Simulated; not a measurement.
# P2Rb2H4O8, a composed functional: a self-consistent calculation at fixed positions

Program: an electronic-structure code (development build), plane waves with its own PAW datasets. The cell is strained, with displaced atoms. It was generated, and needn't be a real material.

## Input

Lengths are in Å, energies in eV and positions fractional. Keys for the starting density, mixing and convergence are left out.

```yaml
crystal:
  lattice:
    - [5.863263, -0.024551, 4.139015]
    - [-0.08715, 5.864282, 0.084528]
    - [-1.728081, 0.084305, 4.441928]
  atoms:
    - { symbol: P, position: [0.249773, 0.755617, 0.288572] }
    - { symbol: P, position: [0.754822, 0.248122, 0.725111] }
    - { symbol: Rb, position: [0.25483, 0.267646, 0.781487] }
    - { symbol: Rb, position: [0.738624, 0.737402, 0.200039] }
    - { symbol: H, position: [0.411117, 0.757424, 0.784292] }
    - { symbol: H, position: [0.593653, 0.251611, 0.202641] }
    - { symbol: O, position: [0.394183, 0.742502, 0.988487] }
    - { symbol: O, position: [0.61344, 0.256113, 0.992112] }
    - { symbol: O, position: [0.326329, 0.746956, 0.502814] }
    - { symbol: O, position: [0.668424, 0.241649, 0.481491] }
    - { symbol: H, position: [0.011336, 0.493207, 0.485761] }
    - { symbol: H, position: [0.003566, 0.002211, 0.476382] }
    - { symbol: O, position: [0.124355, 0.559351, 0.28777] }
    - { symbol: O, position: [0.851082, 0.051439, 0.730492] }
    - { symbol: O, position: [0.857788, 0.46578, 0.722658] }
    - { symbol: O, position: [0.13428, 0.935581, 0.28206] }
kpoints:
  mp_grid: { grid: [3, 3, 4], shift: [0.0, 0.5, 0.0] }
magnetization:
  spin_polarized: false
scf:
  occupations: { method: gaussian, width: 0.1129 }
  lower_state_search: "off"
hamiltonian:
  pseudopotentials: { kind: paw }
  xc: { exchange: { b88: 0.89, rpbe: 0.11 }, correlation: pbe }
basis:
  ecutwfc: 420
```

## Result

- Free energy: -12690.2853 eV per cell, -793.1428 eV per atom (its zero depends on the PAW datasets)
- Energy extrapolated to zero smearing: -12690.2853 eV per cell
- Valence electrons: 80
- k-points at the start of the run: 19
- Spin: not polarised

Electrons near each atom are the smooth valence density's integral over a sphere (radii in Å: P 1.39, Rb 1.40, H 0.66, O 0.95). The spheres may overlap, only waves up to 11 Å⁻¹ are summed, and the values aren't ionic charges.

| Atom | Electrons |
|---|---|
| P 1 | 13.02 |
| P 2 | 12.59 |
| Rb 3 | 7.47 |
| Rb 4 | 7.49 |
| H 5 | 1.08 |
| H 6 | 1.02 |
| O 7 | 6.11 |
| O 8 | 6.24 |
| O 9 | 6.27 |
| O 10 | 6.04 |
| H 11 | 0.79 |
| H 12 | 0.63 |
| O 13 | 6.12 |
| O 14 | 6.14 |
| O 15 | 6.02 |
| O 16 | 6.19 |

Long-wave Fourier components of the smooth valence density, as its integral over the cell times exp(-iG·r), in electrons:

| h k l | d, Å | Re | Im |
|---|---|---|---|
| 1 0 0 | 6.964 | 0.21 | 0.97 |
| 0 1 0 | 5.861 | -1.76 | 1.24 |
| 0 0 1 | 4.623 | -3.00 | 0.40 |
| 1 -1 0 | 4.521 | -16.2 | -0.35 |
| 1 1 0 | 4.448 | 15.6 | 1.06 |
| 1 0 1 | 4.368 | -15.9 | 0.92 |
| 0 1 1 | 3.701 | 18.6 | -0.47 |
| 0 1 -1 | 3.562 | -18.8 | 0.22 |
| 1 1 1 | 3.548 | -2.05 | -1.63 |
| 1 0 -1 | 3.483 | 1.29 | 2.28 |
| 2 0 0 | 3.482 | -19.0 | -0.99 |
| 1 -1 1 | 3.458 | 1.21 | 1.12 |
| 2 0 1 | 3.174 | -15.7 | -1.11 |
| 1 -1 -1 | 3.046 | 12.2 | -0.31 |

This state isn't known to be the ground state.
